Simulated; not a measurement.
# Yb2In2, PBE: a self-consistent calculation at fixed positions

Program: an electronic-structure code (development build), plane waves with its own PAW datasets. The cell matches entry 1538827 of the Crystallography Open Database, at 1.002 times its volume per atom.

## Input

Lengths are in Å, energies in eV and positions fractional. Keys for the starting density, mixing and convergence are left out.

```yaml
crystal:
  lattice:
    - [3.81067053, 0.0, 0.0]
    - [0.0, 7.62134105, 0.0]
    - [0.0, 0.0, 3.81067053]
  atoms:
    - { symbol: Yb, position: [0.5, 0.25, 0.5] }
    - { symbol: Yb, position: [0.5, 0.75, 0.5] }
    - { symbol: In, position: [0.0, 0.0, 0.0] }
    - { symbol: In, position: [0.0, 0.5, 0.0] }
kpoints:
  mp_grid: { grid: [5, 3, 5], shift: [0.5, 0.5, 0.5] }
magnetization:
  spin_polarized: false
scf:
  occupations: { method: fermi_dirac }
hamiltonian:
  pseudopotentials: { kind: paw }
  xc: pbe
basis:
  ecutwfc: 420
```

## Result

- Free energy: -38787.8179 eV per cell, -9696.9545 eV per atom (its zero depends on the PAW datasets)
- Energy extrapolated to zero smearing: -38787.7188 eV per cell
- Valence electrons: 74
- k-points at the start of the run: 12
- Spin: not polarised

Electrons near each atom are the smooth valence density's integral over a sphere (radii in Å: Yb 1.40, In 1.40). The spheres may overlap, only waves up to 11 Å⁻¹ are summed, and the values aren't ionic charges.

| Atom | Electrons |
|---|---|
| Yb 1 | 22.00 |
| Yb 2 | 22.00 |
| In 3 | 11.49 |
| In 4 | 11.49 |

Long-wave Fourier components of the smooth valence density, as its integral over the cell times exp(-iG·r), in electrons:

| h k l | d, Å | Re | Im |
|---|---|---|---|
| 0 0 1 | 3.811 | -18.8 | 0.00 |
| 1 0 0 | 3.811 | -18.8 | 0.00 |
| 0 2 0 | 3.811 | -18.8 | 0.00 |
| 1 0 1 | 2.695 | 44.3 | 0.00 |
| 1 0 -1 | 2.695 | 44.3 | 0.00 |
| 0 2 1 | 2.695 | 44.3 | 0.00 |
| 0 2 -1 | 2.695 | 44.3 | 0.00 |
| 1 2 0 | 2.695 | 44.3 | 0.00 |
| 1 -2 0 | 2.695 | 44.3 | 0.00 |
| 1 2 1 | 2.200 | -15.7 | 0.00 |
| 1 2 -1 | 2.200 | -15.7 | 0.00 |
| 1 -2 1 | 2.200 | -15.7 | 0.00 |
| 1 -2 -1 | 2.200 | -15.7 | 0.00 |
| 0 0 2 | 1.905 | 31.4 | 0.00 |

This state isn't known to be the ground state.
